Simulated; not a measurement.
# Li2AgIn, a composed functional: a self-consistent calculation at fixed positions

Program: an electronic-structure code (development build), plane waves with its own PAW datasets. The cell is strained, with displaced atoms. It was generated, and needn't be a real material.

## Input

Lengths are in Å, energies in eV and positions fractional. Keys for the starting density, mixing and convergence are left out.

```yaml
crystal:
  lattice:
    - [-0.064392, 3.175325, 3.225521]
    - [3.163665, -0.058018, 3.219147]
    - [3.163769, 3.169054, -0.058122]
  atoms:
    - { symbol: Li, position: [0.237689, 0.259991, 0.267374] }
    - { symbol: Ag, position: [0.774037, 0.755145, 0.757811] }
    - { symbol: In, position: [0.00164, 0.027007, 0.957898] }
    - { symbol: Li, position: [0.508622, 0.502834, 0.477764] }
kpoints:
  mp_grid: { grid: [5, 5, 5], shift: [0.5, 0.0, 0.5] }
magnetization:
  spin_polarized: false
scf:
  occupations: { method: fermi_dirac }
  lower_state_search: "off"
hamiltonian:
  pseudopotentials: { kind: paw }
  xc: { exchange: rpw86, correlation: lyp }
basis:
  ecutwfc: 420
```

## Result

- Free energy: -13689.0590 eV per cell, -3422.2647 eV per atom (its zero depends on the PAW datasets)
- Energy extrapolated to zero smearing: -13689.0397 eV per cell
- Valence electrons: 38
- k-points at the start of the run: 63
- Spin: not polarised

Electrons near each atom are the smooth valence density's integral over a sphere (radii in Å: Li 1.40, Ag 1.40, In 1.40). The spheres may overlap, only waves up to 11 Å⁻¹ are summed, and the values aren't ionic charges.

| Atom | Electrons |
|---|---|
| Li 1 | 2.77 |
| Ag 2 | 18.23 |
| In 3 | 11.67 |
| Li 4 | 2.74 |

Long-wave Fourier components of the smooth valence density, as the integral over the cell of the density times exp(-iG·r), in electrons:

| h k l | d, Å | Re | Im |
|---|---|---|---|
| 1 0 0 | 3.743 | 9.23 | 12.2 |
| 0 1 0 | 3.733 | 7.07 | 10.9 |
| 0 0 1 | 3.732 | 7.05 | 14.4 |
| 1 1 1 | 3.644 | 3.61 | -11.2 |
| 1 1 0 | 3.251 | -5.15 | 0.80 |
| 1 0 1 | 3.200 | -5.21 | 4.88 |
| 0 1 1 | 3.195 | -5.18 | 2.41 |
| 1 0 -1 | 2.302 | 18.4 | -2.56 |
| 0 1 -1 | 2.299 | 18.2 | -2.40 |
| 1 -1 0 | 2.284 | 18.4 | -0.10 |
| 2 1 1 | 2.262 | 17.7 | -3.22 |
| 1 2 1 | 2.256 | 18.0 | -3.17 |
| 1 1 2 | 2.238 | 17.4 | -0.78 |
| 1 1 -1 | 1.970 | 3.98 | 4.91 |

This state isn't known to be the ground state.
